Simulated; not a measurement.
# Rb4W10, a composed functional: a self-consistent calculation at fixed positions

Program: an electronic-structure code (development build), plane waves with its own PAW datasets. The cell is a known structure type with other elements put in, at an estimated volume. It was generated, and needn't be a real material.

## Input

Lengths are in Å, energies in eV and positions fractional. Keys for the starting density, mixing and convergence are left out.

```yaml
crystal:
  lattice:
    - [5.49437398, 0.0, 0.0]
    - [0.0, 5.49437398, 0.0]
    - [0.0, 0.0, 10.73181783]
  atoms:
    - { symbol: Rb, position: [0.25, 0.25, 0.3509] }
    - { symbol: Rb, position: [0.25, 0.25, 0.8509] }
    - { symbol: Rb, position: [0.75, 0.75, 0.6491] }
    - { symbol: Rb, position: [0.75, 0.75, 0.1491] }
    - { symbol: W, position: [0.25, 0.50693, 0.10307] }
    - { symbol: W, position: [0.99307, 0.25, 0.60307] }
    - { symbol: W, position: [0.25, 0.99307, 0.10307] }
    - { symbol: W, position: [0.50693, 0.25, 0.60307] }
    - { symbol: W, position: [0.75, 0.49307, 0.89693] }
    - { symbol: W, position: [0.49307, 0.75, 0.39693] }
    - { symbol: W, position: [0.75, 0.00693, 0.89693] }
    - { symbol: W, position: [0.00693, 0.75, 0.39693] }
    - { symbol: W, position: [0.75, 0.25, 0.25] }
    - { symbol: W, position: [0.25, 0.75, 0.75] }
kpoints:
  mp_grid: { grid: [4, 4, 2], shift: [0.0, 0.0, 0.5] }
magnetization:
  spin_polarized: false
scf:
  occupations: { method: fermi_dirac }
  lower_state_search: "off"
hamiltonian:
  pseudopotentials: { kind: paw }
  xc: { exchange: { pbe: 0.21, rpw86: 0.79 }, correlation: lda }
basis:
  ecutwfc: 420
```

## Result

- Free energy: -118598.7184 eV per cell, -8471.3370 eV per atom (its zero depends on the PAW datasets)
- Energy extrapolated to zero smearing: -118598.3389 eV per cell
- Valence electrons: 176
- k-points at the start of the run: 6
- Spin: not polarised

Electrons near each atom are the smooth valence density's integral over a sphere (radii in Å: Rb 1.40, W 1.40). The spheres may overlap, only waves up to 11 Å⁻¹ are summed, and the values aren't ionic charges.

| Atom | Electrons |
|---|---|
| Rb 1 | 7.84 |
| Rb 2 | 7.84 |
| Rb 3 | 7.84 |
| Rb 4 | 7.84 |
| W 5 | 12.19 |
| W 6 | 12.19 |
| W 7 | 12.19 |
| W 8 | 12.19 |
| W 9 | 12.19 |
| W 10 | 12.19 |
| W 11 | 12.19 |
| W 12 | 12.19 |
| W 13 | 12.03 |
| W 14 | 12.03 |

Long-wave Fourier components of the smooth valence density, as its integral over the cell times exp(-iG·r), in electrons:

| h k l | d, Å | Re | Im |
|---|---|---|---|
| 0 0 2 | 5.366 | -6.09 | 0.00 |
| 0 1 1 | 4.891 | 5.65 | 0.00 |
| 0 1 -1 | 4.891 | -5.65 | 0.00 |
| 1 0 1 | 4.891 | -5.65 | 0.00 |
| 1 0 -1 | 4.891 | 5.65 | 0.00 |
| 1 1 0 | 3.885 | 0.14 | 0.00 |
| 1 -1 0 | 3.885 | -0.14 | 0.00 |
| 0 1 2 | 3.839 | -13.5 | 0.00 |
| 0 1 -2 | 3.839 | 13.5 | 0.00 |
| 1 0 2 | 3.839 | -13.5 | 0.00 |
| 1 0 -2 | 3.839 | 13.5 | 0.00 |
| 1 1 2 | 3.147 | -9.35 | 0.00 |
| 1 1 -2 | 3.147 | -9.35 | 0.00 |
| 1 -1 2 | 3.147 | 9.35 | 0.00 |

This state isn't known to be the ground state.
